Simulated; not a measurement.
# PtGeHf, r2SCAN: a self-consistent calculation at fixed positions

Program: an electronic-structure code (development build), plane waves with its own PAW datasets. The cell is a known structure type with other elements put in, at an estimated volume. It was generated, and needn't be a real material.

## Input

Lengths are in Å, energies in eV and positions fractional. Keys for the starting density, mixing and convergence are left out.

```yaml
crystal:
  lattice:
    - [0.0, 3.006044, 3.006044]
    - [3.006044, 0.0, 3.006044]
    - [3.006044, 3.006044, 0.0]
  atoms:
    - { symbol: Pt, position: [0.5, 0.5, 0.5] }
    - { symbol: Ge, position: [0.0, 0.0, 0.0] }
    - { symbol: Hf, position: [0.25, 0.25, 0.25] }
kpoints:
  mp_grid: { grid: [5, 5, 5], shift: [0.0, 0.0, 0.0] }
magnetization:
  spin_polarized: false
scf:
  occupations: { method: gaussian, width: 0.2208 }
  lower_state_search: "off"
hamiltonian:
  pseudopotentials: { kind: paw }
  xc: r2scan
basis:
  ecutwfc: 500
```

## Result

- Free energy: -32573.6143 eV per cell, -10857.8714 eV per atom (its zero depends on the PAW datasets)
- Energy extrapolated to zero smearing: -32573.6013 eV per cell
- Valence electrons: 58
- k-points at the start of the run: 10
- Spin: not polarised

Electrons near each atom are the smooth valence density's integral over a sphere (radii in Å: Pt 1.40, Ge 1.40, Hf 1.40). The spheres may overlap, only waves up to 11 Å⁻¹ are summed, and the values aren't ionic charges.

| Atom | Electrons |
|---|---|
| Pt 1 | 17.25 |
| Ge 2 | 13.30 |
| Hf 3 | 24.51 |

Long-wave Fourier components of the smooth valence density, as the integral over the cell of the density times exp(-iG·r), in electrons:

| h k l | d, Å | Re | Im |
|---|---|---|---|
| 0 0 1 | 3.471 | -1.80 | -19.0 |
| 0 1 0 | 3.471 | -1.80 | -19.0 |
| 1 0 0 | 3.471 | -1.80 | -19.0 |
| 1 1 1 | 3.471 | -1.80 | 19.0 |
| 0 1 1 | 3.006 | 3.15 | 0.00 |
| 1 0 1 | 3.006 | 3.15 | 0.00 |
| 1 1 0 | 3.006 | 3.15 | 0.00 |
| 0 1 -1 | 2.126 | 27.7 | 0.00 |
| 1 0 -1 | 2.126 | 27.7 | 0.00 |
| 1 1 2 | 2.126 | 27.7 | 0.00 |
| 1 2 1 | 2.126 | 27.7 | 0.00 |
| 1 -1 0 | 2.126 | 27.7 | 0.00 |
| 2 1 1 | 2.126 | 27.7 | 0.00 |
| 0 1 2 | 1.813 | 1.43 | 10.6 |

This state isn't known to be the ground state.
